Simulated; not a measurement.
# SnCoS4Cu2, PBE: a self-consistent calculation at fixed positions

Program: an electronic-structure code (development build), plane waves with its own PAW datasets. The cell matches entry 1533607 of the Crystallography Open Database, at 1.022 times its volume per atom.

## Input

Lengths are in Å, energies in eV and positions fractional. Keys for the starting density, mixing and convergence are left out.

```yaml
crystal:
  lattice:
    - [0.0, 5.434341, 0.0]
    - [5.434341, 0.0, 0.0]
    - [2.71717, 2.71717, -5.433233]
  atoms:
    - { symbol: Sn, position: [0.5, 0.5, 0.0] }
    - { symbol: Co, position: [0.0, 0.0, 0.0] }
    - { symbol: S, position: [0.3753, 0.3753, 0.7336] }
    - { symbol: S, position: [0.6247, 0.1089, 0.2664] }
    - { symbol: S, position: [0.8911, 0.8911, 0.7336] }
    - { symbol: S, position: [0.1089, 0.6247, 0.2664] }
    - { symbol: Cu, position: [0.75, 0.25, 0.5] }
    - { symbol: Cu, position: [0.25, 0.75, 0.5] }
kpoints:
  mp_grid: { grid: [4, 4, 4], shift: [0.0, 0.0, 0.5] }
magnetization:
  spin_polarized: false
scf:
  occupations: { method: fermi_dirac, width: 0.1063 }
  lower_state_search: "off"
hamiltonian:
  pseudopotentials: { kind: paw }
  xc: pbe
total_charge: 1
basis:
  ecutwfc: 420
```

## Result

- Free energy: -28018.7657 eV per cell, -3502.3457 eV per atom (its zero depends on the PAW datasets)
- Energy extrapolated to zero smearing: -28018.6096 eV per cell
- Valence electrons: 92
- k-points at the start of the run: 11
- Spin: not polarised

Electrons near each atom are the smooth valence density's integral over a sphere (radii in Å: Sn 1.40, Co 1.39, S 1.32, Cu 1.40). The spheres may overlap, only waves up to 11 Å⁻¹ are summed, and the values aren't ionic charges.

| Atom | Electrons |
|---|---|
| Sn 1 | 12.23 |
| Co 2 | 16.33 |
| S 3 | 5.34 |
| S 4 | 5.34 |
| S 5 | 5.34 |
| S 6 | 5.34 |
| Cu 7 | 18.65 |
| Cu 8 | 18.65 |

Long-wave Fourier components of the smooth valence density, as its integral over the cell times exp(-iG·r), in electrons:

| h k l | d, Å | Re | Im |
|---|---|---|---|
| 0 0 1 | 5.433 | -9.84 | 0.00 |
| 1 0 0 | 4.860 | 4.60 | 0.00 |
| 0 1 0 | 4.860 | 4.60 | 0.00 |
| 0 1 1 | 4.860 | 4.60 | 0.00 |
| 1 0 1 | 4.860 | 4.60 | 0.00 |
| 1 1 1 | 3.843 | -8.36 | 0.00 |
| 1 -1 0 | 3.843 | -8.36 | 0.00 |
| 1 1 0 | 3.137 | 50.7 | 11.1 |
| 1 -1 -1 | 3.137 | 50.7 | -11.1 |
| 1 1 2 | 3.137 | 50.7 | -11.1 |
| 1 -1 1 | 3.137 | 50.7 | 11.1 |
| 0 1 2 | 3.014 | 4.05 | 0.00 |
| 0 1 -1 | 3.014 | 4.05 | 0.00 |
| 1 0 2 | 3.014 | 4.05 | 0.00 |

This state isn't known to be the ground state.
